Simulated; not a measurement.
# Al2N2, a composed functional: a self-consistent calculation at fixed positions

Program: an electronic-structure code (development build), plane waves with its own PAW datasets. The cell is a slab in vacuum. It was generated, and needn't be a real material.

## Input

Lengths are in Å, energies in eV and positions fractional. Keys for the starting density, mixing and convergence are left out.

```yaml
crystal:
  lattice:
    - [5.777938, 0.0, 0.0]
    - [0.81526, 2.91074, 0.0]
    - [0.0, 0.0, 10.527622]
  atoms:
    - { symbol: Al, position: [0.168528, 0.631501, 0.174855] }
    - { symbol: Al, position: [0.636453, 0.873844, 0.13445] }
    - { symbol: "N", position: [0.471787, 0.482884, 0.091027] }
    - { symbol: "N", position: [0.939425, 0.755823, 0.046816] }
kpoints:
  mp_grid: { grid: [3, 6, 1], shift: [0.0, 0.0, 0.0] }
magnetization:
  spin_polarized: false
scf:
  occupations: { method: fermi_dirac }
  lower_state_search: "off"
hamiltonian:
  pseudopotentials: { kind: paw }
  xc: { exchange: pbe, correlation: none }
basis:
  ecutwfc: 420
```

## Result

- Free energy: -1801.9922 eV per cell, -450.4980 eV per atom (its zero depends on the PAW datasets)
- Energy extrapolated to zero smearing: -1801.9686 eV per cell
- Valence electrons: 16
- k-points at the start of the run: 10
- Spin: not polarised

Electrons near each atom are the smooth valence density's integral over a sphere (radii in Å: Al 1.40, N 1.02). The spheres may overlap, only waves up to 11 Å⁻¹ are summed, and the values aren't ionic charges.

| Atom | Electrons |
|---|---|
| Al 1 | 2.55 |
| Al 2 | 3.13 |
| N 3 | 4.96 |
| N 4 | 4.60 |

Long-wave Fourier components of the smooth valence density, as its integral over the cell times exp(-iG·r), in electrons:

| h k l | d, Å | Re | Im |
|---|---|---|---|
| 0 0 1 | 10.528 | 11.8 | -8.11 |
| 1 0 0 | 5.564 | -0.55 | 0.64 |
| 0 0 2 | 5.264 | 4.55 | -9.57 |
| 1 0 1 | 4.919 | -0.39 | 2.33 |
| 1 0 -1 | 4.919 | 0.19 | -0.22 |
| 1 0 2 | 3.824 | 1.45 | 3.22 |
| 1 0 -2 | 3.824 | 0.96 | -0.55 |
| 0 0 3 | 3.509 | 0.25 | -7.19 |
| 1 0 3 | 2.968 | 3.18 | 2.11 |
| 1 0 -3 | 2.968 | 1.87 | -0.27 |
| 1 1 0 | 2.923 | 1.99 | 4.53 |
| 0 1 0 | 2.911 | -3.35 | 3.52 |
| 1 1 1 | 2.817 | 3.19 | 2.55 |
| 1 1 -1 | 2.817 | -0.23 | 5.22 |

This state isn't known to be the ground state.
